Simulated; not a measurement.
# S3Pb, a composed functional: a self-consistent calculation at fixed positions

Program: an electronic-structure code (development build), plane waves with its own PAW datasets. The cell is a known structure type with other elements put in, at an estimated volume. It was generated, and needn't be a real material.

## Input

Lengths are in Å, energies in eV and positions fractional. Keys for the starting density, mixing and convergence are left out.

```yaml
crystal:
  lattice:
    - [4.364512, 0.0, 0.0]
    - [0.0, 4.364512, 0.0]
    - [0.0, 0.0, 4.364512]
  atoms:
    - { symbol: S, position: [0.0, 0.5, 0.5] }
    - { symbol: S, position: [0.5, 0.0, 0.5] }
    - { symbol: S, position: [0.5, 0.5, 0.0] }
    - { symbol: Pb, position: [0.0, 0.0, 0.0] }
kpoints:
  mp_grid: { grid: [3, 3, 3], shift: [0, 0, 0] }
magnetization:
  spin_polarized: false
scf:
  occupations: { method: fermi_dirac }
hamiltonian:
  pseudopotentials: { kind: paw }
  xc:
    exchange: hjs_pbesol
    correlation: pbesol
    exx: { coeff: 0.25, omega: 0.224 }
basis:
  ecutwfc: 420
```

## Result

The hybrid ran on the mesh above. Its free energy and density were then corrected to a 4×4×4 mesh, by adding the change that a PBEsol run showed between the two meshes.

- Free energy: -14465.6380 eV per cell, -3616.4095 eV per atom (its zero depends on the PAW datasets)
- Valence electrons: 32
- k-points at the start of the run: 4
- Spin: not polarised

Electrons near each atom are the smooth valence density's integral over a sphere (radii in Å: S 1.32, Pb 1.40). The spheres may overlap, only waves up to 11 Å⁻¹ are summed, and the values aren't ionic charges.

| Atom | Electrons |
|---|---|
| S 1 | 4.96 |
| S 2 | 4.96 |
| S 3 | 4.96 |
| Pb 4 | 11.80 |

Long-wave Fourier components of the smooth valence density, as its integral over the cell times exp(-iG·r), in electrons:

| h k l | d, Å | Re | Im |
|---|---|---|---|
| 0 0 1 | 4.364 | 5.98 | 0.00 |
| 0 1 0 | 4.364 | 5.98 | 0.00 |
| 1 0 0 | 4.364 | 5.98 | 0.00 |
| 0 1 1 | 3.086 | 4.91 | 0.00 |
| 0 1 -1 | 3.086 | 4.91 | 0.00 |
| 1 0 1 | 3.086 | 4.91 | 0.00 |
| 1 0 -1 | 3.086 | 4.91 | 0.00 |
| 1 1 0 | 3.086 | 4.91 | 0.00 |
| 1 -1 0 | 3.086 | 4.91 | 0.00 |
| 1 1 1 | 2.520 | 11.3 | 0.00 |
| 1 1 -1 | 2.520 | 11.3 | 0.00 |
| 1 -1 1 | 2.520 | 11.3 | 0.00 |
| 1 -1 -1 | 2.520 | 11.3 | 0.00 |
| 0 0 2 | 2.182 | 8.26 | 0.00 |

This state isn't known to be the ground state.
